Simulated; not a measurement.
# Ge4N4O2, r2SCAN: a self-consistent calculation at fixed positions

Program: an electronic-structure code (development build), plane waves with its own PAW datasets. The cell is strained, with displaced atoms. It was generated, and needn't be a real material.

## Input

Lengths are in Å, energies in eV and positions fractional. Keys for the starting density, mixing and convergence are left out.

```yaml
crystal:
  lattice:
    - [4.497038, 2.917893, 0.015377]
    - [4.502344, -2.926503, 0.090414]
    - [-0.057962, 0.066714, -4.968819]
  atoms:
    - { symbol: Ge, position: [0.330895, 0.010869, 0.649215] }
    - { symbol: Ge, position: [0.70376, 0.96289, 0.134551] }
    - { symbol: Ge, position: [0.980159, 0.704502, 0.603236] }
    - { symbol: Ge, position: [0.058369, 0.326735, 0.15171] }
    - { symbol: "N", position: [0.351676, 0.034232, 0.303882] }
    - { symbol: "N", position: [0.665286, 0.980735, 0.751834] }
    - { symbol: "N", position: [0.962641, 0.621162, 0.256477] }
    - { symbol: "N", position: [0.059772, 0.333263, 0.790122] }
    - { symbol: O, position: [0.295349, 0.720225, 0.768492] }
    - { symbol: O, position: [0.699628, 0.239599, 0.290448] }
kpoints:
  mp_grid: { grid: [4, 4, 4], shift: [0.0, 0.5, 0.5] }
magnetization:
  spin_polarized: false
scf:
  occupations: { method: fermi_dirac }
  lower_state_search: "off"
hamiltonian:
  pseudopotentials: { kind: paw }
  xc: r2scan
basis:
  ecutwfc: 500
```

## Result

- Free energy: -19884.1904 eV per cell, -1988.4190 eV per atom (its zero depends on the PAW datasets)
- Energy extrapolated to zero smearing: -19884.1904 eV per cell
- Valence electrons: 88
- k-points at the start of the run: 32
- Spin: not polarised

Electrons near each atom are the smooth valence density's integral over a sphere (radii in Å: Ge 1.40, N 1.02, O 0.95). The spheres may overlap, only waves up to 11 Å⁻¹ are summed, and the values aren't ionic charges.

| Atom | Electrons |
|---|---|
| Ge 1 | 14.78 |
| Ge 2 | 14.47 |
| Ge 3 | 13.85 |
| Ge 4 | 14.79 |
| N 5 | 5.15 |
| N 6 | 5.09 |
| N 7 | 5.54 |
| N 8 | 5.04 |
| O 9 | 5.71 |
| O 10 | 5.76 |

Long-wave Fourier components of the smooth valence density, as the integral over the cell of the density times exp(-iG·r), in electrons:

| h k l | d, Å | Re | Im |
|---|---|---|---|
| 0 0 1 | 4.966 | -2.93 | -1.52 |
| 0 1 0 | 4.903 | 16.8 | 1.30 |
| 1 0 0 | 4.897 | 13.6 | -2.11 |
| 1 1 0 | 4.499 | -27.4 | 4.69 |
| 0 1 -1 | 3.552 | 14.1 | -12.9 |
| 1 0 1 | 3.503 | 16.1 | 4.16 |
| 1 0 -1 | 3.471 | -15.6 | 11.0 |
| 0 1 1 | 3.430 | -17.2 | -6.96 |
| 1 1 -1 | 3.374 | -4.87 | -5.03 |
| 1 1 1 | 3.296 | 1.85 | 3.56 |
| 1 -1 0 | 2.921 | -20.6 | 2.31 |
| 1 2 0 | 2.670 | -23.6 | 3.34 |
| 2 1 0 | 2.667 | -35.0 | 5.54 |
| 1 -1 1 | 2.547 | 14.7 | 23.4 |

This state isn't known to be the ground state.
